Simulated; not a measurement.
# Sn4As8Zn4, RPBE: a self-consistent calculation at fixed positions

Program: an electronic-structure code (development build), plane waves with its own PAW datasets. The cell is a slab in vacuum. It was generated, and needn't be a real material.

## Input

Lengths are in Å, energies in eV and positions fractional. Keys for the starting density, mixing and convergence are left out.

```yaml
crystal:
  lattice:
    - [6.024629, 0.0, 0.0]
    - [-0.030014, 6.096679, 0.0]
    - [0.0, 0.0, 19.730772]
  atoms:
    - { symbol: Sn, position: [0.917875, 0.967137, 0.247481] }
    - { symbol: Sn, position: [0.36936, 0.44159, 0.554103] }
    - { symbol: Sn, position: [0.394445, 0.906053, 0.104619] }
    - { symbol: Sn, position: [0.869758, 0.385652, 0.414274] }
    - { symbol: As, position: [0.675024, 0.620672, 0.183125] }
    - { symbol: As, position: [0.139519, 0.159473, 0.484016] }
    - { symbol: As, position: [0.707258, 0.142934, 0.04169] }
    - { symbol: As, position: [0.160737, 0.679287, 0.346401] }
    - { symbol: As, position: [0.164284, 0.174613, 0.173441] }
    - { symbol: As, position: [0.652197, 0.664605, 0.496208] }
    - { symbol: As, position: [0.167571, 0.697307, 0.053802] }
    - { symbol: As, position: [0.693648, 0.161124, 0.331565] }
    - { symbol: Zn, position: [0.365205, 0.399601, 0.247425] }
    - { symbol: Zn, position: [0.860344, 0.93163, 0.560601] }
    - { symbol: Zn, position: [0.936499, 0.427712, 0.118552] }
    - { symbol: Zn, position: [0.375118, 0.964716, 0.401307] }
kpoints:
  mp_grid: { grid: [3, 3, 1], shift: [0.0, 0.5, 0.0] }
magnetization:
  spin_polarized: false
scf:
  occupations: { method: fermi_dirac }
  lower_state_search: "off"
hamiltonian:
  pseudopotentials: { kind: paw }
  xc: rpbe
basis:
  ecutwfc: 420
```

## Result

- Free energy: -76318.3758 eV per cell, -4769.8985 eV per atom (its zero depends on the PAW datasets)
- Energy extrapolated to zero smearing: -76318.2273 eV per cell
- Valence electrons: 224
- k-points at the start of the run: 5
- Spin: not polarised

Electrons near each atom are the smooth valence density's integral over a sphere (radii in Å: Sn 1.40, As 1.40, Zn 1.40). The spheres may overlap, only waves up to 11 Å⁻¹ are summed, and the values aren't ionic charges.

| Atom | Electrons |
|---|---|
| Sn 1 | 12.32 |
| Sn 2 | 12.24 |
| Sn 3 | 12.62 |
| Sn 4 | 12.34 |
| As 5 | 13.95 |
| As 6 | 14.16 |
| As 7 | 13.71 |
| As 8 | 13.90 |
| As 9 | 14.36 |
| As 10 | 14.12 |
| As 11 | 14.30 |
| As 12 | 14.24 |
| Zn 13 | 11.11 |
| Zn 14 | 10.97 |
| Zn 15 | 11.42 |
| Zn 16 | 11.15 |

Long-wave Fourier components of the smooth valence density, as its integral over the cell times exp(-iG·r), in electrons:

| h k l | d, Å | Re | Im |
|---|---|---|---|
| 0 0 1 | 19.731 | -29.4 | -109 |
| 0 0 2 | 9.865 | 29.9 | -27.9 |
| 0 0 3 | 6.577 | -29.2 | -22.3 |
| 0 1 0 | 6.097 | 5.26 | -6.66 |
| 1 0 0 | 6.025 | 10.2 | -1.22 |
| 0 1 1 | 5.825 | -3.82 | 1.59 |
| 0 1 -1 | 5.825 | 10.8 | 7.93 |
| 1 0 1 | 5.762 | -1.47 | -11.0 |
| 1 0 -1 | 5.762 | 4.34 | 5.52 |
| 0 1 2 | 5.186 | 8.17 | 10.8 |
| 0 1 -2 | 5.186 | -3.81 | 0.72 |
| 1 0 2 | 5.142 | -4.19 | 0.27 |
| 1 0 -2 | 5.142 | 1.22 | 1.18 |
| 0 0 4 | 4.933 | 2.25 | -23.5 |

This state isn't known to be the ground state.
